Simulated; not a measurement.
# Dy2Cl4, r2SCAN: a self-consistent calculation at fixed positions

Program: an electronic-structure code (development build), plane waves with its own PAW datasets. The cell is a known structure type with other elements put in, at an estimated volume. It was generated, and needn't be a real material.

## Input

Lengths are in Å, energies in eV and positions fractional. Keys for the starting density, mixing and convergence are left out.

```yaml
crystal:
  lattice:
    - [3.30813688, 3.30813688, 0.0]
    - [-3.30813688, 3.30813688, 0.0]
    - [0.0, 0.0, 6.61627377]
  atoms:
    - { symbol: Dy, position: [0.0, 0.0, 0.0], spin: 4.0 }
    - { symbol: Dy, position: [0.5, 0.5, 0.5], spin: -4.0 }
    - { symbol: Cl, position: [0.5, 0.0, 0.25] }
    - { symbol: Cl, position: [0.0, 0.5, 0.75] }
    - { symbol: Cl, position: [0.5, 0.0, 0.75] }
    - { symbol: Cl, position: [0.0, 0.5, 0.25] }
kpoints:
  mp_grid: { grid: [4, 4, 3], shift: [0.0, 0.0, 0.5] }
magnetization:
  spin_polarized: true
scf:
  occupations: { method: fermi_dirac }
hamiltonian:
  pseudopotentials: { kind: paw }
  xc: r2scan
basis:
  ecutwfc: 500
```

## Result

- Free energy: -25585.4560 eV per cell, -4264.2427 eV per atom (its zero depends on the PAW datasets)
- Energy extrapolated to zero smearing: -25585.3979 eV per cell
- Valence electrons: 68
- k-points at the start of the run: 26 (the crystal's symmetry wasn't imposed)
- Spin: collinear
- Total spin moment of the cell: about 0.0 μB

Electrons near each atom are the smooth valence density's integral over a sphere (radii in Å: Dy 1.40, Cl 1.28). The spheres may overlap, only waves up to 11 Å⁻¹ are summed, and the values aren't ionic charges. The spin moments are the program's own, from other spheres that don't overlap.

| Atom | Electrons | Spin moment, μB |
|---|---|---|
| Dy 1 | 17.87 | 4.14 |
| Dy 2 | 17.87 | -4.14 |
| Cl 3 | 6.32 | 0.00 |
| Cl 4 | 6.32 | 0.00 |
| Cl 5 | 6.32 | 0.00 |
| Cl 6 | 6.32 | 0.00 |

Long-wave Fourier components of the smooth valence density, as the integral over the cell of the density times exp(-iG·r), in electrons:

| h k l | d, Å | Re | Im |
|---|---|---|---|
| 0 1 1 | 3.820 | 29.4 | 0.00 |
| 0 1 -1 | 3.820 | 29.4 | 0.00 |
| 1 0 1 | 3.820 | 29.4 | 0.00 |
| 1 0 -1 | 3.820 | 29.4 | 0.00 |
| 0 0 2 | 3.308 | 11.1 | 0.00 |
| 1 1 0 | 3.308 | 11.1 | 0.00 |
| 1 -1 0 | 3.308 | 11.1 | 0.00 |
| 1 1 2 | 2.339 | 29.8 | 0.00 |
| 1 1 -2 | 2.339 | 29.8 | 0.00 |
| 1 -1 2 | 2.339 | 29.8 | 0.00 |
| 1 -1 -2 | 2.339 | 29.8 | 0.00 |
| 0 2 0 | 2.339 | 29.8 | 0.00 |
| 2 0 0 | 2.339 | 29.8 | 0.00 |
| 0 1 3 | 1.995 | 17.5 | 0.00 |

This state isn't known to be the ground state. An open f shell has many self-consistent states, and a run often ends in a higher one.
